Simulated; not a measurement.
# Nb2Se2K2, PBE +U: a self-consistent calculation at fixed positions

Program: an electronic-structure code (development build), plane waves with its own PAW datasets. The cell is a known structure type with other elements put in, at an estimated volume. It was generated, and needn't be a real material.

## Input

Lengths are in Å, energies in eV and positions fractional. Keys for the starting density, mixing and convergence are left out.

```yaml
crystal:
  lattice:
    - [4.49481038, 0.0, 0.0]
    - [0.0, 4.49481038, 0.0]
    - [0.0, 0.0, 7.54770132]
  symmetry: { detect: false, time_reversal: true }
  atoms:
    - { symbol: Nb, position: [0.0, 0.0, 0.0], spin: 1.0 }
    - { symbol: Nb, position: [0.5, 0.5, 0.0], spin: 1.0 }
    - { symbol: Se, position: [0.0, 0.5, 0.2158] }
    - { symbol: Se, position: [0.5, 0.0, 0.7842] }
    - { symbol: K, position: [0.0, 0.5, 0.6579] }
    - { symbol: K, position: [0.5, 0.0, 0.3421] }
kpoints:
  mp_grid: { grid: [4, 4, 3], shift: [0.0, 0.0, 0.5] }
magnetization:
  spin_polarized: true
scf:
  occupations: { method: fermi_dirac }
  lower_state_search: standard
hamiltonian:
  pseudopotentials: { kind: paw }
  xc: pbe
  hubbard:
    projectors: all-electron-ortho-atomic
    sites:
      - { species: Nb, l: d, u_eff: 1.57 }
      - { species: Se, l: p, u_eff: 0.0 }
    v: [{ species: [Nb, Se], l: [d, p], v: 0.34, r_cut: 3.331 }]
basis:
  ecutwfc: 420
```

## Result

- Free energy: -23117.0012 eV per cell, -3852.8335 eV per atom (its zero depends on the PAW datasets)
- Energy extrapolated to zero smearing: -23116.9567 eV per cell
- Valence electrons: 76
- k-points at the start of the run: 26
- Spin: collinear
- Total spin moment of the cell: about 0.0 μB

Electrons near each atom are the smooth valence density's integral over a sphere (radii in Å: Nb 1.40, Se 1.40, K 1.40). The spheres may overlap, only waves up to 11 Å⁻¹ are summed, and the values aren't ionic charges. The spin moments are the program's own, from other spheres that don't overlap.

| Atom | Electrons | Spin moment, μB |
|---|---|---|
| Nb 1 | 11.24 | 0.97 |
| Nb 2 | 11.24 | -0.97 |
| Se 3 | 15.13 | 0.00 |
| Se 4 | 15.13 | 0.00 |
| K 5 | 7.91 | 0.00 |
| K 6 | 7.91 | 0.00 |

Long-wave Fourier components of the smooth valence density, as its integral over the cell times exp(-iG·r), in electrons:

| h k l | d, Å | Re | Im |
|---|---|---|---|
| 0 0 1 | 7.548 | 20.9 | 0.00 |
| 0 1 1 | 3.862 | 0.00 | 14.2 |
| 0 1 -1 | 3.862 | 0.00 | -14.2 |
| 1 0 1 | 3.862 | 0.00 | -14.2 |
| 1 0 -1 | 3.862 | 0.00 | 14.2 |
| 0 0 2 | 3.774 | -10.6 | 0.00 |
| 1 1 0 | 3.178 | -18.9 | 0.00 |
| 1 -1 0 | 3.178 | -18.9 | 0.00 |
| 1 1 1 | 2.929 | 14.1 | 0.00 |
| 1 1 -1 | 2.929 | 14.1 | 0.00 |
| 1 -1 1 | 2.929 | 14.1 | 0.00 |
| 1 -1 -1 | 2.929 | 14.1 | 0.00 |
| 0 1 2 | 2.890 | 0.00 | 17.6 |
| 0 1 -2 | 2.890 | 0.00 | -17.6 |

This state isn't known to be the ground state.
